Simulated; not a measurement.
# ZnGd4Se8, PBE: a self-consistent calculation at fixed positions

Program: an electronic-structure code (development build), plane waves with its own PAW datasets. The cell is a crystal's, with a point defect. It was generated, and needn't be a real material.

## Input

Lengths are in Å, energies in eV and positions fractional. Keys for the starting density, mixing and convergence are left out.

```yaml
crystal:
  lattice:
    - [-0.000241, 5.647875, 5.647289]
    - [5.643707, 0.005346, 5.641701]
    - [5.649868, 5.648449, -0.000816]
  atoms:
    - { symbol: Zn, position: [0.25698, 0.224415, 0.262905] }
    - { symbol: Gd, position: [0.632685, 0.628816, 0.633331] }
    - { symbol: Gd, position: [0.112804, 0.641071, 0.620874] }
    - { symbol: Gd, position: [0.601562, 0.606596, 0.136559] }
    - { symbol: Gd, position: [0.631061, 0.12013, 0.632119] }
    - { symbol: Se, position: [0.390939, 0.374904, 0.397332] }
    - { symbol: Se, position: [0.387259, 0.888253, 0.851827] }
    - { symbol: Se, position: [0.372554, 0.382614, 0.879974] }
    - { symbol: Se, position: [0.833154, 0.405882, 0.872539] }
    - { symbol: Se, position: [0.869287, 0.387843, 0.355867] }
    - { symbol: Se, position: [0.89396, 0.85224, 0.853855] }
    - { symbol: Se, position: [0.393176, 0.847175, 0.353885] }
    - { symbol: Se, position: [0.843979, 0.881393, 0.407487] }
kpoints:
  mp_grid: { grid: [3, 3, 3], shift: [0.0, 0.0, 0.0] }
magnetization:
  spin_polarized: false
scf:
  occupations: { method: fermi_dirac }
  lower_state_search: "off"
hamiltonian:
  pseudopotentials: { kind: paw }
  xc: pbe
basis:
  ecutwfc: 420
```

## Result

- Free energy: -84388.3064 eV per cell, -6491.4082 eV per atom (its zero depends on the PAW datasets)
- Energy extrapolated to zero smearing: -84386.8081 eV per cell
- Valence electrons: 212
- k-points at the start of the run: 14
- Spin: not polarised

Electrons near each atom are the smooth valence density's integral over a sphere (radii in Å: Zn 1.40, Gd 1.40, Se 1.40). The spheres may overlap, only waves up to 11 Å⁻¹ are summed, and the values aren't ionic charges.

| Atom | Electrons |
|---|---|
| Zn 1 | 11.07 |
| Gd 2 | 16.06 |
| Gd 3 | 16.01 |
| Gd 4 | 16.09 |
| Gd 5 | 16.01 |
| Se 6 | 15.22 |
| Se 7 | 15.03 |
| Se 8 | 15.05 |
| Se 9 | 15.16 |
| Se 10 | 15.06 |
| Se 11 | 15.07 |
| Se 12 | 15.16 |
| Se 13 | 15.13 |

Long-wave Fourier components of the smooth valence density, as its integral over the cell times exp(-iG·r), in electrons:

| h k l | d, Å | Re | Im |
|---|---|---|---|
| 0 0 1 | 6.522 | -26.2 | 15.2 |
| 1 0 0 | 6.521 | -29.4 | 17.6 |
| 1 1 1 | 6.521 | -25.3 | -20.0 |
| 0 1 0 | 6.513 | -25.1 | 17.0 |
| 0 1 1 | 5.647 | -19.4 | -0.11 |
| 1 0 1 | 5.646 | -14.0 | 0.51 |
| 1 1 0 | 5.645 | -8.92 | -0.69 |
| 1 1 2 | 3.995 | 10.6 | 14.5 |
| 1 0 -1 | 3.994 | 10.1 | -7.32 |
| 2 1 1 | 3.993 | 8.93 | 14.4 |
| 1 -1 0 | 3.990 | 10.7 | -7.61 |
| 0 1 -1 | 3.990 | 9.17 | -5.66 |
| 1 2 1 | 3.990 | 10.5 | -1.16 |
| 0 1 2 | 3.407 | 11.3 | 13.7 |

This state isn't known to be the ground state.
